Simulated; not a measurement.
# O10Na2V4, a composed functional: a self-consistent calculation at fixed positions

Program: an electronic-structure code (development build), plane waves with its own PAW datasets. The cell is strained, with displaced atoms. It was generated, and needn't be a real material.

## Input

Lengths are in Å, energies in eV and positions fractional. Keys for the starting density, mixing and convergence are left out.

```yaml
crystal:
  lattice:
    - [11.55792454, -0.00237224, -0.02068966]
    - [-0.00075634, 3.77718878, -0.03014243]
    - [-0.00874959, -0.03998128, 4.91633847]
  atoms:
    - { symbol: O, position: [0.17685287, 0.99590533, 0.47013071], spin: 0.0 }
    - { symbol: O, position: [0.67912949, 0.49207871, 0.53152148], spin: 0.0 }
    - { symbol: Na, position: [0.46679943, 0.99410827, 0.44290589], spin: 0.0 }
    - { symbol: Na, position: [0.96585675, 0.50463636, 0.56164331], spin: 0.0 }
    - { symbol: O, position: [0.82746515, 0.00484582, 0.40764161], spin: 0.0 }
    - { symbol: O, position: [0.32973748, 0.50442724, 0.59111226], spin: 0.0 }
    - { symbol: O, position: [0.99840234, 0.00657629, 0.00357143], spin: 0.0 }
    - { symbol: O, position: [0.49663735, 0.50276891, 0.00333679], spin: 0.0 }
    - { symbol: O, position: [0.31633052, 0.99713309, 0.01684346], spin: 0.0 }
    - { symbol: O, position: [0.81114, 0.48993706, 0.97790066], spin: 0.0 }
    - { symbol: V, position: [0.15901625, 0.99923514, 0.11866078], spin: 2.0 }
    - { symbol: V, position: [0.65901563, 0.49423939, 0.88861111], spin: 2.0 }
    - { symbol: O, position: [0.67681, 0.99731572, 0.062505], spin: 0.0 }
    - { symbol: O, position: [0.17630756, 0.50832255, 0.93890283], spin: 0.0 }
    - { symbol: V, position: [0.85477307, 0.00326149, 0.09300346], spin: 2.0 }
    - { symbol: V, position: [0.35140256, 0.49992348, 0.90553014], spin: 2.0 }
kpoints:
  mp_grid: { grid: [2, 5, 4], shift: [0.0, 0.0, 0.5] }
magnetization:
  spin_polarized: true
scf:
  occupations: { method: fermi_dirac, width: 0.1437 }
hamiltonian:
  pseudopotentials: { kind: paw }
  xc: { exchange: pbe, correlation: lyp }
basis:
  ecutwfc: 420
```

## Result

- Free energy: -20319.2507 eV per cell, -1269.9532 eV per atom (its zero depends on the PAW datasets)
- Energy extrapolated to zero smearing: -20319.1619 eV per cell
- Valence electrons: 130
- k-points at the start of the run: 20
- Spin: collinear
- Total spin moment of the cell: about 1.9 μB

Electrons near each atom are the smooth valence density's integral over a sphere (radii in Å: O 0.95, Na 1.40, V 1.40). The spheres may overlap, only waves up to 11 Å⁻¹ are summed, and the values aren't ionic charges. The spin moments are the program's own, from other spheres that don't overlap.

| Atom | Electrons | Spin moment, μB |
|---|---|---|
| O 1 | 5.55 | -0.07 |
| O 2 | 5.53 | -0.07 |
| Na 3 | 8.15 | 0.00 |
| Na 4 | 8.15 | 0.00 |
| O 5 | 5.73 | -0.02 |
| O 6 | 5.76 | -0.01 |
| O 7 | 5.75 | -0.03 |
| O 8 | 5.72 | -0.03 |
| O 9 | 5.74 | 0.00 |
| O 10 | 5.75 | -0.01 |
| V 11 | 13.13 | 0.55 |
| V 12 | 13.16 | 0.51 |
| O 13 | 5.62 | 0.00 |
| O 14 | 5.62 | 0.00 |
| V 15 | 14.19 | 0.23 |
| V 16 | 14.25 | 0.20 |

Long-wave Fourier components of the smooth valence density, as the integral over the cell of the density times exp(-iG·r), in electrons:

| h k l | d, Å | Re | Im |
|---|---|---|---|
| 1 0 0 | 11.558 | 0.03 | -0.01 |
| 2 0 0 | 5.779 | -17.2 | 7.48 |
| 0 0 1 | 4.916 | 30.9 | -0.16 |
| 1 0 -1 | 4.529 | -2.32 | 10.1 |
| 1 0 1 | 4.518 | 2.20 | -9.91 |
| 3 0 0 | 3.853 | 0.28 | -0.46 |
| 0 1 0 | 3.777 | 0.04 | -0.14 |
| 2 0 -1 | 3.751 | -13.4 | -2.20 |
| 2 0 1 | 3.738 | -14.4 | -2.69 |
| 1 -1 0 | 3.591 | 16.0 | -3.74 |
| 1 1 0 | 3.590 | 19.2 | -4.36 |
| 2 -1 0 | 3.162 | 0.47 | -0.50 |
| 2 1 0 | 3.161 | 0.64 | 0.48 |
| 3 0 -1 | 3.038 | 2.01 | -25.5 |

This state isn't known to be the ground state.
